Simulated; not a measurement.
# B3TlO6, r2SCAN: a self-consistent calculation at fixed positions

Program: an electronic-structure code (development build), plane waves with its own PAW datasets. The cell is a known structure type with other elements put in, then strained and with its atoms displaced. It was generated, and needn't be a real material.

## Input

Lengths are in Å, energies in eV and positions fractional. Keys for the starting density, mixing and convergence are left out.

```yaml
crystal:
  lattice:
    - [3.537342, 2.494414, 0.030882]
    - [3.524857, -2.476621, 0.061835]
    - [1.657408, 0.043237, -6.42549]
  atoms:
    - { symbol: B, position: [0.716991, 0.27397, 0.501204] }
    - { symbol: B, position: [0.303766, 0.187467, 0.306829] }
    - { symbol: B, position: [0.795339, 0.70141, 0.698489] }
    - { symbol: Tl, position: [0.022856, 0.988134, 0.996208] }
    - { symbol: O, position: [0.40185, 0.294432, 0.465544] }
    - { symbol: O, position: [0.681801, 0.589123, 0.561366] }
    - { symbol: O, position: [0.498772, 0.105942, 0.13022] }
    - { symbol: O, position: [0.905615, 0.516014, 0.885868] }
    - { symbol: O, position: [0.800777, 0.026275, 0.684976] }
    - { symbol: O, position: [0.97366, 0.209176, 0.313275] }
kpoints:
  mp_grid: { grid: [5, 5, 3], shift: [0.0, 0.0, 0.0] }
magnetization:
  spin_polarized: false
scf:
  occupations: { method: tetrahedron }
  lower_state_search: "off"
hamiltonian:
  pseudopotentials: { kind: paw }
  xc: r2scan
basis:
  ecutwfc: 500
```

## Result

- Free energy: -15343.9112 eV per cell, -1534.3911 eV per atom (its zero depends on the PAW datasets)
- Valence electrons: 58
- k-points at the start of the run: 38
- Spin: not polarised

Electrons near each atom are the smooth valence density's integral over a sphere (radii in Å: B 1.15, Tl 1.40, O 0.95). The spheres may overlap, only waves up to 11 Å⁻¹ are summed, and the values aren't ionic charges.

| Atom | Electrons |
|---|---|
| B 1 | 5.25 |
| B 2 | 5.29 |
| B 3 | 5.17 |
| Tl 4 | 11.04 |
| O 5 | 6.03 |
| O 6 | 6.06 |
| O 7 | 5.87 |
| O 8 | 5.77 |
| O 9 | 6.00 |
| O 10 | 5.99 |

Long-wave Fourier components of the smooth valence density, as its integral over the cell times exp(-iG·r), in electrons:

| h k l | d, Å | Re | Im |
|---|---|---|---|
| 0 0 1 | 6.446 | -0.18 | 0.78 |
| 1 0 0 | 4.029 | 7.58 | 10.7 |
| 0 1 0 | 4.022 | 8.03 | -11.7 |
| 1 0 1 | 3.672 | 1.10 | 0.41 |
| 0 1 1 | 3.629 | -0.88 | -0.15 |
| 1 1 0 | 3.431 | 0.14 | -0.23 |
| 1 1 1 | 3.379 | 0.23 | 0.25 |
| 0 1 -1 | 3.230 | 19.2 | 8.81 |
| 0 0 2 | 3.223 | 8.16 | -1.07 |
| 1 0 -1 | 3.208 | 19.9 | -7.70 |
| 1 1 -1 | 2.769 | 2.77 | -0.69 |
| 1 0 2 | 2.723 | 3.42 | 6.97 |
| 0 1 2 | 2.690 | 1.63 | -5.94 |
| 1 1 2 | 2.688 | 9.18 | -0.49 |

This state isn't known to be the ground state.
